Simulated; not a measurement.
# RbAl4As3, RPBE: a self-consistent calculation at fixed positions

Program: an electronic-structure code (development build), plane waves with its own PAW datasets. The cell is a known structure type with other elements put in, then strained and with its atoms displaced. It was generated, and needn't be a real material.

## Input

Lengths are in Å, energies in eV and positions fractional. Keys for the starting density, mixing and convergence are left out.

```yaml
crystal:
  lattice:
    - [4.004097, 0.139515, 0.087188]
    - [-1.881225, 3.546177, -0.08798]
    - [-1.721842, 0.994511, 11.571591]
  atoms:
    - { symbol: Rb, position: [0.38034, 0.449079, 0.524777] }
    - { symbol: Al, position: [0.053471, 0.882323, 0.285984] }
    - { symbol: Al, position: [0.873942, 0.094699, 0.730928] }
    - { symbol: Al, position: [0.34993, 0.809515, 0.906678] }
    - { symbol: Al, position: [0.759438, 0.325717, 0.109157] }
    - { symbol: As, position: [0.223585, 0.781539, 0.691838] }
    - { symbol: As, position: [0.750883, 0.216796, 0.292636] }
    - { symbol: As, position: [0.00652, 0.990454, 0.974084] }
kpoints:
  mp_grid: { grid: [5, 5, 2], shift: [0.0, 0.5, 0.0] }
magnetization:
  spin_polarized: false
scf:
  occupations: { method: fermi_dirac }
  lower_state_search: "off"
hamiltonian:
  pseudopotentials: { kind: paw }
  xc: rpbe
basis:
  ecutwfc: 420
```

## Result

- Free energy: -20017.8425 eV per cell, -2502.2303 eV per atom (its zero depends on the PAW datasets)
- Energy extrapolated to zero smearing: -20017.7573 eV per cell
- Valence electrons: 66
- k-points at the start of the run: 26
- Spin: not polarised

Electrons near each atom are the smooth valence density's integral over a sphere (radii in Å: Rb 1.40, Al 1.40, As 1.40). The spheres may overlap, only waves up to 11 Å⁻¹ are summed, and the values aren't ionic charges.

| Atom | Electrons |
|---|---|
| Rb 1 | 7.61 |
| Al 2 | 2.38 |
| Al 3 | 2.31 |
| Al 4 | 2.50 |
| Al 5 | 2.21 |
| As 6 | 14.48 |
| As 7 | 14.60 |
| As 8 | 14.37 |

Long-wave Fourier components of the smooth valence density, as its integral over the cell times exp(-iG·r), in electrons:

| h k l | d, Å | Re | Im |
|---|---|---|---|
| 0 0 1 | 11.619 | 0.40 | 3.06 |
| 0 0 2 | 5.809 | -4.55 | 0.27 |
| 0 0 3 | 3.873 | 24.5 | 10.6 |
| 0 1 0 | 3.599 | 12.3 | -0.71 |
| 1 0 0 | 3.592 | 10.4 | -3.31 |
| 0 1 1 | 3.515 | -6.48 | 2.56 |
| 1 0 -1 | 3.509 | -8.37 | 1.65 |
| 0 1 -1 | 3.366 | 33.5 | -0.20 |
| 1 -1 0 | 3.366 | -6.60 | -0.77 |
| 1 -1 -1 | 3.365 | 7.49 | -5.30 |
| 1 0 1 | 3.360 | 33.9 | 6.19 |
| 0 1 2 | 3.170 | 11.7 | 5.46 |
| 1 0 -2 | 3.166 | 16.2 | -8.02 |
| 1 -1 1 | 3.115 | 15.6 | 0.72 |

This state isn't known to be the ground state.
